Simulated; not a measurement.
# S4Br4Hg6, r2SCAN: a self-consistent calculation at fixed positions

Program: an electronic-structure code (development build), plane waves with its own PAW datasets. The cell is a known structure type with other elements put in, at an estimated volume. It was generated, and needn't be a real material.

## Input

Lengths are in Å, energies in eV and positions fractional. Keys for the starting density, mixing and convergence are left out.

```yaml
crystal:
  lattice:
    - [-4.577236, 4.577236, 4.577236]
    - [4.577236, -4.577236, 4.577236]
    - [4.577236, 4.577236, -4.577236]
  atoms:
    - { symbol: S, position: [0.548, 0.548, 0.548] }
    - { symbol: S, position: [0.5, 0.0, 0.952] }
    - { symbol: S, position: [0.952, 0.5, 0.0] }
    - { symbol: S, position: [0.0, 0.952, 0.5] }
    - { symbol: Br, position: [0.028, 0.028, 0.028] }
    - { symbol: Br, position: [0.5, 0.0, 0.472] }
    - { symbol: Br, position: [0.472, 0.5, 0.0] }
    - { symbol: Br, position: [0.0, 0.472, 0.5] }
    - { symbol: Hg, position: [0.25, 0.555, 0.305] }
    - { symbol: Hg, position: [0.75, 0.945, 0.195] }
    - { symbol: Hg, position: [0.305, 0.25, 0.555] }
    - { symbol: Hg, position: [0.195, 0.75, 0.945] }
    - { symbol: Hg, position: [0.555, 0.305, 0.25] }
    - { symbol: Hg, position: [0.945, 0.195, 0.75] }
kpoints:
  mp_grid: { grid: [3, 3, 3], shift: [0.0, 0.0, 0.0] }
magnetization:
  spin_polarized: false
scf:
  occupations: { method: gaussian, width: 0.0874 }
  lower_state_search: "off"
hamiltonian:
  pseudopotentials: { kind: paw }
  xc: r2scan
basis:
  ecutwfc: 500
```

## Result

- Free energy: -97766.9663 eV per cell, -6983.3547 eV per atom (its zero depends on the PAW datasets)
- Energy extrapolated to zero smearing: -97766.9663 eV per cell
- Valence electrons: 172
- k-points at the start of the run: 4
- Spin: not polarised

Electrons near each atom are the smooth valence density's integral over a sphere (radii in Å: S 1.32, Br 1.40, Hg 1.40). The spheres may overlap, only waves up to 11 Å⁻¹ are summed, and the values aren't ionic charges.

| Atom | Electrons |
|---|---|
| S 1 | 5.20 |
| S 2 | 5.20 |
| S 3 | 5.20 |
| S 4 | 5.20 |
| Br 5 | 6.08 |
| Br 6 | 6.08 |
| Br 7 | 6.08 |
| Br 8 | 6.08 |
| Hg 9 | 18.49 |
| Hg 10 | 18.49 |
| Hg 11 | 18.49 |
| Hg 12 | 18.49 |
| Hg 13 | 18.49 |
| Hg 14 | 18.49 |

Long-wave Fourier components of the smooth valence density, as the integral over the cell of the density times exp(-iG·r), in electrons:

| h k l | d, Å | Re | Im |
|---|---|---|---|
| 0 0 1 | 6.473 | 0.00 | -20.5 |
| 0 1 0 | 6.473 | 0.00 | -20.5 |
| 0 1 -1 | 6.473 | 0.00 | 20.5 |
| 1 0 0 | 6.473 | 0.00 | -20.5 |
| 1 0 -1 | 6.473 | 0.00 | -20.5 |
| 1 -1 0 | 6.473 | 0.00 | 20.5 |
| 1 1 -1 | 4.577 | -21.6 | 0.00 |
| 1 -1 1 | 4.577 | -21.6 | 0.00 |
| 1 -1 -1 | 4.577 | -21.6 | 0.00 |
| 0 1 1 | 3.737 | 17.6 | 33.8 |
| 0 1 -2 | 3.737 | 17.6 | 33.8 |
| 0 2 -1 | 3.737 | -17.6 | 33.8 |
| 1 0 1 | 3.737 | 17.6 | 33.8 |
| 1 0 -2 | 3.737 | -17.6 | -33.8 |

This state isn't known to be the ground state.
